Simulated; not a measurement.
# S6HfNa2H6, PBEsol: a self-consistent calculation at fixed positions

Program: an electronic-structure code (development build), plane waves with its own PAW datasets. The cell is a known structure type with other elements put in, then strained and with its atoms displaced. It was generated, and needn't be a real material.

## Input

Lengths are in Å, energies in eV and positions fractional. Keys for the starting density, mixing and convergence are left out.

```yaml
crystal:
  lattice:
    - [3.468401, 1.972623, 5.59656]
    - [-3.271853, 2.085298, 5.430787]
    - [0.195854, -4.055862, 5.512921]
  atoms:
    - { symbol: S, position: [0.592813, 0.880726, 0.279937] }
    - { symbol: S, position: [0.277156, 0.594831, 0.879819] }
    - { symbol: S, position: [0.859364, 0.304866, 0.562639] }
    - { symbol: S, position: [0.417327, 0.117019, 0.723368] }
    - { symbol: S, position: [0.727216, 0.413546, 0.117754] }
    - { symbol: S, position: [0.140435, 0.697388, 0.425021] }
    - { symbol: Hf, position: [0.48753, 0.525961, 0.497763] }
    - { symbol: Na, position: [0.820214, 0.827667, 0.814965] }
    - { symbol: Na, position: [0.154315, 0.18762, 0.173088] }
    - { symbol: H, position: [0.66327, 0.946029, 0.360759] }
    - { symbol: H, position: [0.355966, 0.637413, 0.959295] }
    - { symbol: H, position: [0.947275, 0.364715, 0.640527] }
    - { symbol: H, position: [0.360181, 0.089155, 0.634598] }
    - { symbol: H, position: [0.654706, 0.353582, 0.036594] }
    - { symbol: H, position: [0.047359, 0.636198, 0.375699] }
kpoints:
  mp_grid: { grid: [3, 3, 3], shift: [0.0, 0.5, 0.5] }
magnetization:
  spin_polarized: false
scf:
  occupations: { method: fermi_dirac }
  lower_state_search: "off"
hamiltonian:
  pseudopotentials: { kind: paw }
  xc: pbesol
basis:
  ecutwfc: 420
```

## Result

- Free energy: -23954.2832 eV per cell, -1596.9522 eV per atom (its zero depends on the PAW datasets)
- Energy extrapolated to zero smearing: -23954.2831 eV per cell
- Valence electrons: 86
- k-points at the start of the run: 14
- Spin: not polarised

Electrons near each atom are the smooth valence density's integral over a sphere (radii in Å: S 1.32, Hf 1.40, Na 1.40, H 0.66). The spheres may overlap, only waves up to 11 Å⁻¹ are summed, and the values aren't ionic charges.

| Atom | Electrons |
|---|---|
| S 1 | 5.75 |
| S 2 | 5.83 |
| S 3 | 5.74 |
| S 4 | 5.91 |
| S 5 | 5.75 |
| S 6 | 5.90 |
| Hf 7 | 24.34 |
| Na 8 | 8.37 |
| Na 9 | 8.38 |
| H 10 | 0.90 |
| H 11 | 1.01 |
| H 12 | 0.83 |
| H 13 | 1.22 |
| H 14 | 0.93 |
| H 15 | 0.98 |

Long-wave Fourier components of the smooth valence density, as its integral over the cell times exp(-iG·r), in electrons:

| h k l | d, Å | Re | Im |
|---|---|---|---|
| 0 0 1 | 5.705 | -19.7 | -0.19 |
| 1 0 0 | 5.555 | -18.5 | -0.73 |
| 0 1 0 | 5.544 | -20.2 | 3.36 |
| 1 1 1 | 5.508 | -34.9 | 0.14 |
| 1 0 1 | 4.941 | 15.6 | 0.29 |
| 1 1 0 | 4.902 | 14.2 | -1.98 |
| 0 1 1 | 4.661 | 13.5 | -2.74 |
| 0 1 -1 | 3.525 | 23.2 | -4.50 |
| 2 1 1 | 3.436 | 11.0 | -0.57 |
| 1 0 -1 | 3.424 | 21.8 | 2.15 |
| 1 1 2 | 3.415 | 14.2 | -1.61 |
| 1 -1 0 | 3.366 | 20.0 | 6.18 |
| 1 2 1 | 3.333 | 12.0 | -4.18 |
| 1 0 2 | 3.002 | -17.1 | -3.56 |

This state isn't known to be the ground state.
